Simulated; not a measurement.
# Al12Se9O6, r2SCAN: a self-consistent calculation at fixed positions

Program: an electronic-structure code (development build), plane waves with its own PAW datasets. The cell is a slab in vacuum. It was generated, and needn't be a real material.

## Input

Lengths are in Å, energies in eV and positions fractional. Keys for the starting density, mixing and convergence are left out.

```yaml
crystal:
  lattice:
    - [3.633152, 0.0, 0.0]
    - [1.911727, -6.205306, 0.0]
    - [0.0, 0.0, 31.738963]
  atoms:
    - { symbol: Al, position: [0.692325, 0.127028, 0.038676] }
    - { symbol: Al, position: [0.105133, 0.152167, 0.264148] }
    - { symbol: Al, position: [0.620264, 0.157798, 0.490153] }
    - { symbol: Al, position: [0.796926, 0.86076, 0.202558] }
    - { symbol: Al, position: [0.251194, 0.874111, 0.427621] }
    - { symbol: Al, position: [0.709522, 0.88443, 0.659502] }
    - { symbol: Se, position: [0.72752, 0.979964, 0.114402] }
    - { symbol: Se, position: [0.178222, 0.004391, 0.346997] }
    - { symbol: Se, position: [0.662272, 0.993049, 0.578252] }
    - { symbol: O, position: [0.153787, 0.068995, 0.199951] }
    - { symbol: O, position: [0.634908, 0.080056, 0.42824] }
    - { symbol: O, position: [0.150246, 0.080747, 0.659537] }
    - { symbol: O, position: [0.26596, 0.944646, 0.032408] }
    - { symbol: O, position: [0.743207, 0.93483, 0.262433] }
    - { symbol: O, position: [0.213486, 0.956578, 0.493552] }
    - { symbol: Se, position: [0.027202, 0.437338, 0.063286] }
    - { symbol: Se, position: [0.484729, 0.449081, 0.29172] }
    - { symbol: Se, position: [0.94233, 0.429765, 0.525618] }
    - { symbol: Se, position: [0.437452, 0.560337, 0.1705] }
    - { symbol: Se, position: [0.920588, 0.5681, 0.398645] }
    - { symbol: Se, position: [0.378205, 0.57829, 0.630321] }
    - { symbol: Al, position: [0.11071, 0.274096, 0.152369] }
    - { symbol: Al, position: [0.530681, 0.277823, 0.382352] }
    - { symbol: Al, position: [0.031065, 0.273849, 0.611147] }
    - { symbol: Al, position: [0.306906, 0.756018, 0.080997] }
    - { symbol: Al, position: [0.885681, 0.745976, 0.30943] }
    - { symbol: Al, position: [0.335274, 0.74841, 0.5417] }
kpoints:
  mp_grid: { grid: [5, 3, 1], shift: [0.5, 0.5, 0.0] }
magnetization:
  spin_polarized: false
scf:
  occupations: { method: fermi_dirac, width: 0.0184 }
  lower_state_search: "off"
hamiltonian:
  pseudopotentials: { kind: paw }
  xc: r2scan
basis:
  ecutwfc: 500
```

## Result

- Free energy: -59213.4459 eV per cell, -2193.0906 eV per atom (its zero depends on the PAW datasets)
- Energy extrapolated to zero smearing: -59213.4422 eV per cell
- Valence electrons: 216
- k-points at the start of the run: 8
- Spin: not polarised

Electrons near each atom are the smooth valence density's integral over a sphere (radii in Å: Al 1.40, Se 1.40, O 0.95). The spheres may overlap, only waves up to 11 Å⁻¹ are summed, and the values aren't ionic charges.

| Atom | Electrons |
|---|---|
| Al 1 | 1.85 |
| Al 2 | 1.87 |
| Al 3 | 1.94 |
| Al 4 | 2.00 |
| Al 5 | 1.85 |
| Al 6 | 1.78 |
| Se 7 | 15.25 |
| Se 8 | 15.19 |
| Se 9 | 15.19 |
| O 10 | 5.68 |
| O 11 | 5.73 |
| O 12 | 5.63 |
| O 13 | 5.64 |
| O 14 | 5.74 |
| O 15 | 5.68 |
| Se 16 | 15.02 |
| Se 17 | 15.08 |
| Se 18 | 15.05 |
| Se 19 | 15.07 |
| Se 20 | 15.08 |
| Se 21 | 15.02 |
| Al 22 | 1.97 |
| Al 23 | 2.16 |
| Al 24 | 2.00 |
| Al 25 | 2.16 |
| Al 26 | 2.18 |
| Al 27 | 1.99 |

Long-wave Fourier components of the smooth valence density, as its integral over the cell times exp(-iG·r), in electrons:

| h k l | d, Å | Re | Im |
|---|---|---|---|
| 0 0 1 | 31.739 | -47.5 | -68.9 |
| 0 0 2 | 15.870 | 17.0 | -48.2 |
| 0 0 3 | 10.580 | 10.9 | -1.68 |
| 0 0 4 | 7.935 | -35.7 | -31.4 |
| 0 0 5 | 6.348 | 1.58 | -1.16 |
| 0 1 0 | 6.205 | 0.79 | 1.50 |
| 0 1 1 | 6.090 | -0.82 | 0.84 |
| 0 1 -1 | 6.090 | 0.14 | -1.68 |
| 0 1 2 | 5.779 | 5.06 | -4.61 |
| 0 1 -2 | 5.779 | -1.54 | -4.76 |
| 0 1 3 | 5.353 | 1.54 | -0.12 |
| 0 1 -3 | 5.353 | 0.23 | 2.56 |
| 0 0 6 | 5.290 | 1.28 | -4.28 |
| 0 1 4 | 4.888 | -15.5 | -18.2 |

This state isn't known to be the ground state.
